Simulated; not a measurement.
# Ni2Se2Sb2, r2SCAN: a self-consistent calculation at fixed positions

Program: an electronic-structure code (development build), plane waves with its own PAW datasets. The cell is a known structure type with other elements put in, then strained and with its atoms displaced. It was generated, and needn't be a real material.

## Input

Lengths are in Å, energies in eV and positions fractional. Keys for the starting density, mixing and convergence are left out.

```yaml
crystal:
  lattice:
    - [2.24064, 3.825894, -0.031444]
    - [-2.10937, 3.750105, -0.048813]
    - [0.032328, -0.086246, 8.008107]
  atoms:
    - { symbol: Ni, position: [0.028057, 0.944552, 0.000894] }
    - { symbol: Ni, position: [0.002093, 0.067472, 0.510956] }
    - { symbol: Se, position: [0.343116, 0.333566, 0.24671] }
    - { symbol: Se, position: [0.637571, 0.654123, 0.71412] }
    - { symbol: Sb, position: [0.278335, 0.378652, 0.751503] }
    - { symbol: Sb, position: [0.63387, 0.658157, 0.235891] }
kpoints:
  mp_grid: { grid: [5, 5, 3], shift: [0.0, 0.5, 0.5] }
magnetization:
  spin_polarized: false
scf:
  occupations: { method: fermi_dirac }
  lower_state_search: "off"
hamiltonian:
  pseudopotentials: { kind: paw }
  xc: r2scan
basis:
  ecutwfc: 500
```

## Result

- Free energy: -35638.1454 eV per cell, -5939.6909 eV per atom (its zero depends on the PAW datasets)
- Energy extrapolated to zero smearing: -35638.0471 eV per cell
- Valence electrons: 98
- k-points at the start of the run: 38
- Spin: not polarised

Electrons near each atom are the smooth valence density's integral over a sphere (radii in Å: Ni 1.38, Se 1.40, Sb 1.40). The spheres may overlap, only waves up to 11 Å⁻¹ are summed, and the values aren't ionic charges.

| Atom | Electrons |
|---|---|
| Ni 1 | 17.09 |
| Ni 2 | 17.09 |
| Se 3 | 15.25 |
| Se 4 | 15.21 |
| Sb 5 | 13.19 |
| Sb 6 | 13.26 |

Long-wave Fourier components of the smooth valence density, as the integral over the cell of the density times exp(-iG·r), in electrons:

| h k l | d, Å | Re | Im |
|---|---|---|---|
| 0 0 1 | 8.007 | -1.64 | 0.78 |
| 0 0 2 | 4.003 | -14.9 | -9.98 |
| 1 0 0 | 3.829 | 6.01 | -6.30 |
| 1 1 0 | 3.786 | 11.1 | -6.05 |
| 0 1 0 | 3.715 | 1.29 | -0.01 |
| 1 0 -1 | 3.458 | 2.38 | -8.83 |
| 1 1 -1 | 3.451 | -2.98 | 10.4 |
| 1 0 1 | 3.450 | -0.80 | 0.73 |
| 1 1 1 | 3.394 | 5.95 | 10.8 |
| 0 1 -1 | 3.393 | 5.52 | 10.7 |
| 0 1 1 | 3.347 | -3.01 | 7.67 |
| 1 1 -2 | 2.781 | 44.6 | -2.45 |
| 1 0 -2 | 2.772 | 40.2 | -1.06 |
| 1 0 2 | 2.762 | 48.6 | 3.17 |

This state isn't known to be the ground state. Spin polarisation was switched off, and a magnetic state may lie much lower.
